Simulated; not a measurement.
# Zn2Pb2Cs2, PBE: a self-consistent calculation at fixed positions

Program: an electronic-structure code (development build), plane waves with its own PAW datasets. The cell is a known structure type with other elements put in, then strained and with its atoms displaced. It was generated, and needn't be a real material.

## Input

Lengths are in Å, energies in eV and positions fractional. Keys for the starting density, mixing and convergence are left out.

```yaml
crystal:
  lattice:
    - [4.971057, -0.016526, -0.083771]
    - [-2.499841, 4.335307, -0.084348]
    - [-0.169637, -0.295167, 10.237126]
  atoms:
    - { symbol: Zn, position: [0.311099, 0.644561, 0.773592] }
    - { symbol: Zn, position: [0.704643, 0.411498, 0.241107] }
    - { symbol: Pb, position: [0.265732, 0.654364, 0.260688] }
    - { symbol: Pb, position: [0.663498, 0.327572, 0.756563] }
    - { symbol: Cs, position: [0.036173, 0.978388, 0.994458] }
    - { symbol: Cs, position: [0.027621, 0.034296, 0.506764] }
kpoints:
  mp_grid: { grid: [4, 4, 2], shift: [0.5, 0.5, 0.5] }
magnetization:
  spin_polarized: false
scf:
  occupations: { method: fermi_dirac }
  lower_state_search: "off"
hamiltonian:
  pseudopotentials: { kind: paw }
  xc: pbe
basis:
  ecutwfc: 420
```

## Result

- Free energy: -41791.3361 eV per cell, -6965.2227 eV per atom (its zero depends on the PAW datasets)
- Energy extrapolated to zero smearing: -41791.2339 eV per cell
- Valence electrons: 70
- k-points at the start of the run: 16
- Spin: not polarised

Electrons near each atom are the smooth valence density's integral over a sphere (radii in Å: Zn 1.40, Pb 1.40, Cs 1.40). The spheres may overlap, only waves up to 11 Å⁻¹ are summed, and the values aren't ionic charges.

| Atom | Electrons |
|---|---|
| Zn 1 | 11.06 |
| Zn 2 | 11.16 |
| Pb 3 | 12.12 |
| Pb 4 | 12.06 |
| Cs 5 | 6.72 |
| Cs 6 | 6.70 |

Long-wave Fourier components of the smooth valence density, as its integral over the cell times exp(-iG·r), in electrons:

| h k l | d, Å | Re | Im |
|---|---|---|---|
| 0 0 1 | 10.220 | 2.03 | 0.53 |
| 0 0 2 | 5.110 | -30.6 | 4.19 |
| 1 -1 0 | 4.323 | -10.7 | -4.70 |
| 0 1 0 | 4.322 | -14.9 | 1.59 |
| 1 0 0 | 4.293 | -2.74 | -3.10 |
| 0 1 -1 | 4.066 | -5.03 | -2.02 |
| 1 0 -1 | 4.042 | -1.17 | 4.48 |
| 1 -1 -1 | 3.982 | 2.22 | -2.42 |
| 1 -1 1 | 3.981 | -3.92 | -1.33 |
| 0 1 1 | 3.900 | 2.57 | 5.04 |
| 1 0 1 | 3.878 | -0.31 | -4.51 |
| 0 0 3 | 3.407 | -4.73 | 1.46 |
| 0 1 -2 | 3.398 | 31.8 | -0.06 |
| 1 0 -2 | 3.385 | 14.2 | 0.31 |

This state isn't known to be the ground state.
